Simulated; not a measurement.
# Ca2I4, PBE: a self-consistent calculation at fixed positions

Program: an electronic-structure code (development build), plane waves with its own PAW datasets. The cell is a known structure type with other elements put in, then strained and with its atoms displaced. It was generated, and needn't be a real material.

## Input

Lengths are in Å, energies in eV and positions fractional. Keys for the starting density, mixing and convergence are left out.

```yaml
crystal:
  lattice:
    - [-2.691557, 4.193799, 4.680271]
    - [5.415972, -0.005381, 0.023497]
    - [2.68327, 4.131713, -4.630394]
  atoms:
    - { symbol: Ca, position: [0.800093, 0.529339, 0.69868] }
    - { symbol: Ca, position: [0.167254, 0.456671, 0.302412] }
    - { symbol: I, position: [0.208724, 0.163448, 0.876872] }
    - { symbol: I, position: [0.603004, 0.172056, 0.262056] }
    - { symbol: I, position: [0.772666, 0.821964, 0.117822] }
    - { symbol: I, position: [0.388438, 0.831736, 0.719247] }
kpoints:
  mp_grid: { grid: [3, 4, 3], shift: [0.0, 0.0, 0.0] }
magnetization:
  spin_polarized: false
scf:
  occupations: { method: fermi_dirac }
  lower_state_search: "off"
hamiltonian:
  pseudopotentials: { kind: paw }
  xc: pbe
basis:
  ecutwfc: 420
```

## Result

- Free energy: -33687.5393 eV per cell, -5614.5899 eV per atom (its zero depends on the PAW datasets)
- Energy extrapolated to zero smearing: -33687.5101 eV per cell
- Valence electrons: 88
- k-points at the start of the run: 19
- Spin: not polarised

Electrons near each atom are the smooth valence density's integral over a sphere (radii in Å: Ca 1.40, I 1.40). The spheres may overlap, only waves up to 11 Å⁻¹ are summed, and the values aren't ionic charges.

| Atom | Electrons |
|---|---|
| Ca 1 | 8.21 |
| Ca 2 | 8.21 |
| I 3 | 15.14 |
| I 4 | 15.15 |
| I 5 | 15.15 |
| I 6 | 15.14 |

Long-wave Fourier components of the smooth valence density, as its integral over the cell times exp(-iG·r), in electrons:

| h k l | d, Å | Re | Im |
|---|---|---|---|
| 1 0 0 | 6.250 | -10.7 | 0.42 |
| 0 0 1 | 6.176 | 12.4 | 0.14 |
| 0 1 0 | 4.702 | 11.7 | -0.19 |
| 1 0 -1 | 4.667 | -17.4 | 1.00 |
| 1 -1 -1 | 4.667 | 14.3 | -1.13 |
| 1 -1 0 | 4.544 | -1.83 | -0.79 |
| 0 1 1 | 4.535 | 1.84 | 0.47 |
| 1 0 1 | 4.162 | 25.7 | 1.79 |
| 1 1 0 | 3.275 | -19.8 | -2.73 |
| 0 1 -1 | 3.257 | 17.9 | -1.10 |
| 2 -1 -1 | 3.254 | -22.4 | -2.44 |
| 1 -1 -2 | 3.230 | 20.4 | -0.65 |
| 2 0 0 | 3.125 | -22.0 | -3.56 |
| 1 1 1 | 3.123 | 28.3 | 2.74 |

This state isn't known to be the ground state.
